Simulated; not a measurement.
# P4In4, a composed functional: a self-consistent calculation at fixed positions

Program: an electronic-structure code (development build), plane waves with its own PAW datasets. The cell is strained, with displaced atoms. It was generated, and needn't be a real material.

## Input

Lengths are in Å, energies in eV and positions fractional. Keys for the starting density, mixing and convergence are left out.

```yaml
crystal:
  lattice:
    - [-2.942488, 2.817385, 5.835013]
    - [2.893855, -2.85078, 5.827394]
    - [2.954686, 2.870597, -0.020507]
  atoms:
    - { symbol: P, position: [0.131655, 0.132394, 0.483144] }
    - { symbol: P, position: [0.129658, 0.618482, 0.009216] }
    - { symbol: P, position: [0.630929, 0.115348, 0.989608] }
    - { symbol: P, position: [0.626186, 0.620506, 0.510267] }
    - { symbol: In, position: [0.994809, 0.006119, 0.027362] }
    - { symbol: In, position: [0.997455, 0.475065, 0.48617] }
    - { symbol: In, position: [0.49481, 0.989164, 0.542108] }
    - { symbol: In, position: [0.500992, 0.495769, 0.028175] }
kpoints:
  mp_grid: { grid: [3, 3, 5], shift: [0.0, 0.0, 0.5] }
magnetization:
  spin_polarized: false
scf:
  occupations: { method: fermi_dirac }
  lower_state_search: "off"
hamiltonian:
  pseudopotentials: { kind: paw }
  xc: { exchange: r2scan, correlation: pbe }
basis:
  ecutwfc: 500
```

## Result

- Free energy: -25485.4209 eV per cell, -3185.6776 eV per atom (its zero depends on the PAW datasets)
- Energy extrapolated to zero smearing: -25485.4209 eV per cell
- Valence electrons: 72
- k-points at the start of the run: 23
- Spin: not polarised

Electrons near each atom are the smooth valence density's integral over a sphere (radii in Å: P 1.39, In 1.40). The spheres may overlap, only waves up to 11 Å⁻¹ are summed, and the values aren't ionic charges.

| Atom | Electrons |
|---|---|
| P 1 | 4.86 |
| P 2 | 4.61 |
| P 3 | 4.72 |
| P 4 | 4.73 |
| In 5 | 11.56 |
| In 6 | 11.65 |
| In 7 | 11.62 |
| In 8 | 11.58 |

Long-wave Fourier components of the smooth valence density, as its integral over the cell times exp(-iG·r), in electrons:

| h k l | d, Å | Re | Im |
|---|---|---|---|
| 1 0 0 | 6.676 | -0.07 | 0.17 |
| 0 1 0 | 6.665 | -0.09 | -1.86 |
| 1 1 0 | 5.831 | -0.18 | -2.71 |
| 0 0 1 | 4.118 | 0.07 | -1.72 |
| 1 -1 0 | 4.066 | 0.11 | 2.40 |
| 1 0 -1 | 3.552 | 0.22 | 3.95 |
| 0 1 1 | 3.532 | -0.08 | 3.29 |
| 2 1 0 | 3.510 | -0.18 | -0.13 |
| 1 2 0 | 3.505 | -0.71 | 0.92 |
| 0 1 -1 | 3.475 | 0.78 | -2.52 |
| 1 0 1 | 3.459 | -0.61 | -2.81 |
| 1 1 -1 | 3.379 | 32.5 | 15.9 |
| 1 1 1 | 3.348 | 32.3 | 7.23 |
| 2 0 0 | 3.338 | 32.3 | -7.93 |

This state isn't known to be the ground state.
